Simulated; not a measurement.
# Ba2BiSbO6, PBEsol: a self-consistent calculation at fixed positions

Program: an electronic-structure code (development build), plane waves with its own PAW datasets. The cell matches entry 2100573 of the Crystallography Open Database, at 0.998 times its volume per atom.

## Input

Lengths are in Å, energies in eV and positions fractional. Keys for the starting density, mixing and convergence are left out.

```yaml
crystal:
  lattice:
    - [0.0, 6.014432, 0.0]
    - [3.01574, -3.007216, 4.2511]
    - [3.047808, 3.007216, -4.2511]
  atoms:
    - { symbol: Ba, position: [0.2484, 0.7509, 0.2541] }
    - { symbol: Ba, position: [0.7516, 0.2491, 0.7459] }
    - { symbol: Bi, position: [0.0, 0.0, 0.0] }
    - { symbol: Sb, position: [0.5, 0.5, 0.5] }
    - { symbol: O, position: [0.2685, 0.3197, 0.7827] }
    - { symbol: O, position: [0.7315, 0.6803, 0.2173] }
    - { symbol: O, position: [0.23882, 0.24252, 0.29688] }
    - { symbol: O, position: [0.29318, 0.75748, 0.70312] }
    - { symbol: O, position: [0.76118, 0.75748, 0.70312] }
    - { symbol: O, position: [0.70682, 0.24252, 0.29688] }
kpoints:
  mp_grid: { grid: [4, 4, 4], shift: [0.0, 0.0, 0.5] }
magnetization:
  spin_polarized: false
scf:
  occupations: { method: fermi_dirac }
  lower_state_search: "off"
hamiltonian:
  pseudopotentials: { kind: paw }
  xc: pbesol
basis:
  ecutwfc: 420
```

## Result

- Free energy: -33746.1170 eV per cell, -3374.6117 eV per atom (its zero depends on the PAW datasets)
- Energy extrapolated to zero smearing: -33746.1170 eV per cell
- Valence electrons: 86
- k-points at the start of the run: 20
- Spin: not polarised

Electrons near each atom are the smooth valence density's integral over a sphere (radii in Å: Ba 1.40, Bi 1.40, Sb 1.40, O 0.95). The spheres may overlap, only waves up to 11 Å⁻¹ are summed, and the values aren't ionic charges.

| Atom | Electrons |
|---|---|
| Ba 1 | 7.37 |
| Ba 2 | 7.37 |
| Bi 3 | 12.76 |
| Sb 4 | 13.95 |
| O 5 | 5.68 |
| O 6 | 5.68 |
| O 7 | 5.68 |
| O 8 | 5.68 |
| O 9 | 5.68 |
| O 10 | 5.68 |

Long-wave Fourier components of the smooth valence density, as its integral over the cell times exp(-iG·r), in electrons:

| h k l | d, Å | Re | Im |
|---|---|---|---|
| 0 0 1 | 4.946 | -4.91 | 0.00 |
| 0 1 0 | 4.928 | -3.98 | 0.00 |
| 1 -1 1 | 4.910 | -3.74 | 0.00 |
| 1 0 0 | 4.910 | -3.74 | 0.00 |
| 1 0 1 | 4.270 | 20.5 | 0.00 |
| 1 -1 0 | 4.270 | 20.5 | 0.00 |
| 0 1 -1 | 4.251 | 19.8 | 0.00 |
| 0 1 1 | 3.032 | 13.2 | 0.00 |
| 1 -1 2 | 3.017 | 15.3 | 0.00 |
| 1 0 -1 | 3.017 | 15.3 | 0.00 |
| 1 1 0 | 3.009 | 15.3 | 0.00 |
| 1 -2 1 | 3.009 | 15.3 | 0.00 |
| 2 -1 1 | 3.007 | 14.7 | 0.00 |
| 1 0 2 | 2.582 | 4.71 | 0.00 |

This state isn't known to be the ground state.
